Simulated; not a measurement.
# Sn2Mn6, r2SCAN: a self-consistent calculation at fixed positions

Program: an electronic-structure code (development build), plane waves with its own PAW datasets. The cell is a known structure type with other elements put in, at an estimated volume. It was generated, and needn't be a real material.

## Input

Lengths are in Å, energies in eV and positions fractional. Keys for the starting density, mixing and convergence are left out.

```yaml
crystal:
  lattice:
    - [5.435863, 0.0, 0.0]
    - [0.0, 5.435863, 0.0]
    - [0.0, 0.0, 5.435863]
  atoms:
    - { symbol: Sn, position: [0.0, 0.0, 0.0], spin: 0.0 }
    - { symbol: Sn, position: [0.5, 0.5, 0.5], spin: 0.0 }
    - { symbol: Mn, position: [0.25, 0.0, 0.5], spin: 4.5 }
    - { symbol: Mn, position: [0.5, 0.75, 0.0], spin: -4.5 }
    - { symbol: Mn, position: [0.75, 0.0, 0.5], spin: 4.5 }
    - { symbol: Mn, position: [0.5, 0.25, 0.0], spin: -4.5 }
    - { symbol: Mn, position: [0.0, 0.5, 0.75], spin: 4.5 }
    - { symbol: Mn, position: [0.0, 0.5, 0.25], spin: -4.5 }
kpoints:
  mp_grid: { grid: [4, 4, 4], shift: [0.5, 0.5, 0.5] }
magnetization:
  spin_polarized: true
  magnetic_field: -45.91
scf:
  occupations: { method: fermi_dirac }
hamiltonian:
  pseudopotentials: { kind: paw }
  xc: r2scan
basis:
  ecutwfc: 500
```

## Result

- Free energy: -35500.5102 eV per cell, -4437.5638 eV per atom (its zero depends on the PAW datasets)
- Energy extrapolated to zero smearing: -35500.4282 eV per cell
- Valence electrons: 118
- k-points at the start of the run: 8
- Spin: collinear
- Total spin moment of the cell: about -8.1 μB

Electrons near each atom are the smooth valence density's integral over a sphere (radii in Å: Sn 1.40, Mn 1.40). The spheres may overlap, only waves up to 11 Å⁻¹ are summed, and the values aren't ionic charges. The spin moments are the program's own, from other spheres that don't overlap.

| Atom | Electrons | Spin moment, μB |
|---|---|---|
| Sn 1 | 12.28 | 0.04 |
| Sn 2 | 12.28 | 0.04 |
| Mn 3 | 13.92 | -4.09 |
| Mn 4 | 13.93 | 4.09 |
| Mn 5 | 13.92 | -4.09 |
| Mn 6 | 13.93 | 4.09 |
| Mn 7 | 13.92 | -4.09 |
| Mn 8 | 13.92 | -4.09 |

Long-wave Fourier components of the smooth valence density, as its integral over the cell times exp(-iG·r), in electrons:

| h k l | d, Å | Re | Im |
|---|---|---|---|
| 0 0 1 | 5.436 | -0.03 | 0.00 |
| 1 0 0 | 5.436 | 0.03 | 0.00 |
| 0 1 1 | 3.844 | -3.83 | 0.00 |
| 0 1 -1 | 3.844 | -3.83 | 0.00 |
| 1 0 1 | 3.844 | -3.94 | 0.00 |
| 1 0 -1 | 3.844 | -3.94 | 0.00 |
| 1 1 0 | 3.844 | -3.83 | 0.00 |
| 1 -1 0 | 3.844 | -3.83 | 0.00 |
| 0 0 2 | 2.718 | 34.5 | 0.00 |
| 0 2 0 | 2.718 | 34.4 | 0.00 |
| 2 0 0 | 2.718 | 34.5 | 0.00 |
| 0 1 2 | 2.431 | 35.7 | 0.00 |
| 0 1 -2 | 2.431 | 35.7 | 0.00 |
| 0 2 1 | 2.431 | -35.5 | 0.00 |

This state isn't known to be the ground state.
